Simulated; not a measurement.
# Ta2Ga2Ge2, PBE: a self-consistent calculation at fixed positions

Program: an electronic-structure code (development build), plane waves with its own PAW datasets. The cell is a known structure type with other elements put in, at an estimated volume. It was generated, and needn't be a real material.

## Input

Lengths are in Å, energies in eV and positions fractional. Keys for the starting density, mixing and convergence are left out.

```yaml
crystal:
  lattice:
    - [3.270346, 0.0, 0.0]
    - [0.0, 3.270346, 0.0]
    - [0.0, 0.0, 8.245998]
  atoms:
    - { symbol: Ta, position: [0.75, 0.75, 0.73063] }
    - { symbol: Ta, position: [0.25, 0.25, 0.26937] }
    - { symbol: Ga, position: [0.25, 0.25, 0.9146] }
    - { symbol: Ga, position: [0.75, 0.75, 0.0854] }
    - { symbol: Ge, position: [0.75, 0.75, 0.4152] }
    - { symbol: Ge, position: [0.25, 0.25, 0.5848] }
kpoints:
  mp_grid: { grid: [6, 6, 3], shift: [0.5, 0.5, 0.5] }
magnetization:
  spin_polarized: false
scf:
  occupations: { method: fermi_dirac }
  lower_state_search: "off"
hamiltonian:
  pseudopotentials: { kind: paw }
  xc: pbe
basis:
  ecutwfc: 420
```

## Result

- Free energy: -36019.7808 eV per cell, -6003.2968 eV per atom (its zero depends on the PAW datasets)
- Energy extrapolated to zero smearing: -36019.7121 eV per cell
- Valence electrons: 80
- k-points at the start of the run: 12
- Spin: not polarised

Electrons near each atom are the smooth valence density's integral over a sphere (radii in Å: Ta 1.40, Ga 1.40, Ge 1.40). The spheres may overlap, only waves up to 11 Å⁻¹ are summed, and the values aren't ionic charges.

| Atom | Electrons |
|---|---|
| Ta 1 | 11.54 |
| Ta 2 | 11.54 |
| Ga 3 | 12.43 |
| Ga 4 | 12.43 |
| Ge 5 | 13.69 |
| Ge 6 | 13.69 |

Long-wave Fourier components of the smooth valence density, as its integral over the cell times exp(-iG·r), in electrons:

| h k l | d, Å | Re | Im |
|---|---|---|---|
| 0 0 1 | 8.246 | -4.52 | 0.00 |
| 0 0 2 | 4.123 | 3.68 | 0.00 |
| 0 1 1 | 3.040 | 5.99 | 0.00 |
| 0 1 -1 | 3.040 | -5.99 | 0.00 |
| 1 0 1 | 3.040 | 5.99 | 0.00 |
| 1 0 -1 | 3.040 | -5.99 | 0.00 |
| 0 0 3 | 2.749 | 4.16 | 0.00 |
| 0 1 2 | 2.562 | 1.76 | 0.00 |
| 0 1 -2 | 2.562 | -1.76 | 0.00 |
| 1 0 2 | 2.562 | 1.76 | 0.00 |
| 1 0 -2 | 2.562 | -1.76 | 0.00 |
| 1 1 0 | 2.312 | -40.7 | 0.00 |
| 1 -1 0 | 2.312 | 40.7 | 0.00 |
| 1 1 1 | 2.227 | 1.82 | 0.00 |

This state isn't known to be the ground state.
